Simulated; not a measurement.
# SGd, PBE: a self-consistent calculation at fixed positions

Program: an electronic-structure code (development build), plane waves with its own PAW datasets. The cell is a known structure type with other elements put in, at an estimated volume. It was generated, and needn't be a real material.

## Input

Lengths are in Å, energies in eV and positions fractional. Keys for the starting density, mixing and convergence are left out.

```yaml
crystal:
  lattice:
    - [0.0, 2.789576, 2.789576]
    - [2.789576, 0.0, 2.789576]
    - [2.789576, 2.789576, 0.0]
  atoms:
    - { symbol: S, position: [0.5, 0.5, 0.5] }
    - { symbol: Gd, position: [0.0, 0.0, 0.0] }
kpoints:
  mp_grid: { grid: [6, 6, 6], shift: [0.0, 0.0, 0.0] }
magnetization:
  spin_polarized: false
scf:
  occupations: { method: fermi_dirac }
  lower_state_search: "off"
hamiltonian:
  pseudopotentials: { kind: paw }
  xc: pbe
basis:
  ecutwfc: 420
```

## Result

- Free energy: -10231.7724 eV per cell, -5115.8862 eV per atom (its zero depends on the PAW datasets)
- Energy extrapolated to zero smearing: -10231.3719 eV per cell
- Valence electrons: 24
- k-points at the start of the run: 16
- Spin: not polarised

Electrons near each atom are the smooth valence density's integral over a sphere (radii in Å: S 1.32, Gd 1.40). The spheres may overlap, only waves up to 11 Å⁻¹ are summed, and the values aren't ionic charges.

| Atom | Electrons |
|---|---|
| S 1 | 5.49 |
| Gd 2 | 15.93 |

Long-wave Fourier components of the smooth valence density, as its integral over the cell times exp(-iG·r), in electrons:

| h k l | d, Å | Re | Im |
|---|---|---|---|
| 0 1 0 | 3.221 | 8.19 | 0.00 |
| 1 0 0 | 3.221 | 8.19 | 0.00 |
| 1 1 1 | 3.221 | 8.19 | 0.00 |
| 0 0 1 | 3.221 | 8.19 | 0.00 |
| 0 1 1 | 2.790 | 12.2 | 0.00 |
| 1 0 1 | 2.790 | 12.2 | 0.00 |
| 1 1 0 | 2.790 | 12.2 | 0.00 |
| 1 -1 0 | 1.972 | 7.22 | 0.00 |
| 0 1 -1 | 1.972 | 7.22 | 0.00 |
| 1 0 -1 | 1.972 | 7.22 | 0.00 |
| 1 2 1 | 1.972 | 7.22 | 0.00 |
| 2 1 1 | 1.972 | 7.22 | 0.00 |
| 1 1 2 | 1.972 | 7.22 | 0.00 |
| 0 2 1 | 1.682 | 4.65 | 0.00 |

This state isn't known to be the ground state.
